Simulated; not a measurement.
# Se4ScMn2, PBE +U: a self-consistent calculation at fixed positions

Program: an electronic-structure code (development build), plane waves with its own PAW datasets. The cell is a known structure type with other elements put in, then strained and with its atoms displaced. It was generated, and needn't be a real material.

## Input

Lengths are in Å, energies in eV and positions fractional. Keys for the starting density, mixing and convergence are left out.

```yaml
crystal:
  lattice:
    - [-0.013476, 3.588608, 0.107495]
    - [4.090361, -1.64001, 5.69622]
    - [3.05387, -0.181452, -5.698905]
  atoms:
    - { symbol: Se, position: [0.586665, 0.273789, 0.982351], spin: 0.0 }
    - { symbol: Se, position: [0.427274, 0.740957, 0.033095], spin: 0.0 }
    - { symbol: Sc, position: [0.962905, 0.011006, 0.01002], spin: 0.0 }
    - { symbol: Se, position: [0.886909, 0.788438, 0.544829], spin: 0.0 }
    - { symbol: Se, position: [0.054285, 0.195622, 0.416519], spin: 0.0 }
    - { symbol: Mn, position: [0.191694, 0.508332, 0.301826], spin: 4.5 }
    - { symbol: Mn, position: [0.745304, 0.465523, 0.70839], spin: -4.5 }
kpoints:
  mp_grid: { grid: [5, 3, 3], shift: [0.5, 0.0, 0.5] }
magnetization:
  spin_polarized: true
scf:
  occupations: { method: fermi_dirac }
hamiltonian:
  pseudopotentials: { kind: paw }
  xc: pbe
  hubbard:
    projectors: all-electron-ortho-atomic
    sites: [{ species: Mn, l: d, u_eff: 1.24 }]
    double_counting: amf
basis:
  ecutwfc: 420
```

## Result

- Free energy: -31814.6998 eV per cell, -4544.9571 eV per atom (its zero depends on the PAW datasets)
- Energy extrapolated to zero smearing: -31814.6502 eV per cell
- Valence electrons: 105
- k-points at the start of the run: 23
- Spin: collinear
- Total spin moment of the cell: about -0.3 μB

Electrons near each atom are the smooth valence density's integral over a sphere (radii in Å: Se 1.40, Sc 1.40, Mn 1.40). The spheres may overlap, only waves up to 11 Å⁻¹ are summed, and the values aren't ionic charges. The spin moments are the program's own, from other spheres that don't overlap.

| Atom | Electrons | Spin moment, μB |
|---|---|---|
| Se 1 | 15.14 | 0.00 |
| Se 2 | 15.08 | 0.01 |
| Sc 3 | 9.86 | -0.01 |
| Se 4 | 14.99 | -0.05 |
| Se 5 | 15.16 | 0.00 |
| Mn 6 | 14.07 | 3.71 |
| Mn 7 | 13.91 | -3.98 |

Long-wave Fourier components of the smooth valence density, as its integral over the cell times exp(-iG·r), in electrons:

| h k l | d, Å | Re | Im |
|---|---|---|---|
| 0 1 0 | 6.314 | -12.0 | -2.27 |
| 0 0 1 | 5.786 | 3.49 | -4.91 |
| 0 1 -1 | 5.713 | 9.06 | 0.21 |
| 0 1 1 | 3.552 | 2.61 | -3.22 |
| 0 2 -1 | 3.501 | 7.69 | -0.13 |
| 1 0 0 | 3.467 | 9.90 | 7.06 |
| 1 -1 0 | 3.429 | 7.99 | 3.65 |
| 0 1 -2 | 3.229 | 5.49 | 4.91 |
| 1 0 -1 | 3.211 | -6.50 | 5.47 |
| 0 2 0 | 3.157 | -14.1 | 2.55 |
| 1 -1 1 | 3.061 | 13.3 | 1.28 |
| 0 0 2 | 2.893 | 23.7 | 1.91 |
| 1 1 -1 | 2.876 | 15.0 | -3.65 |
| 0 2 -2 | 2.857 | -51.0 | -1.51 |

This state isn't known to be the ground state.
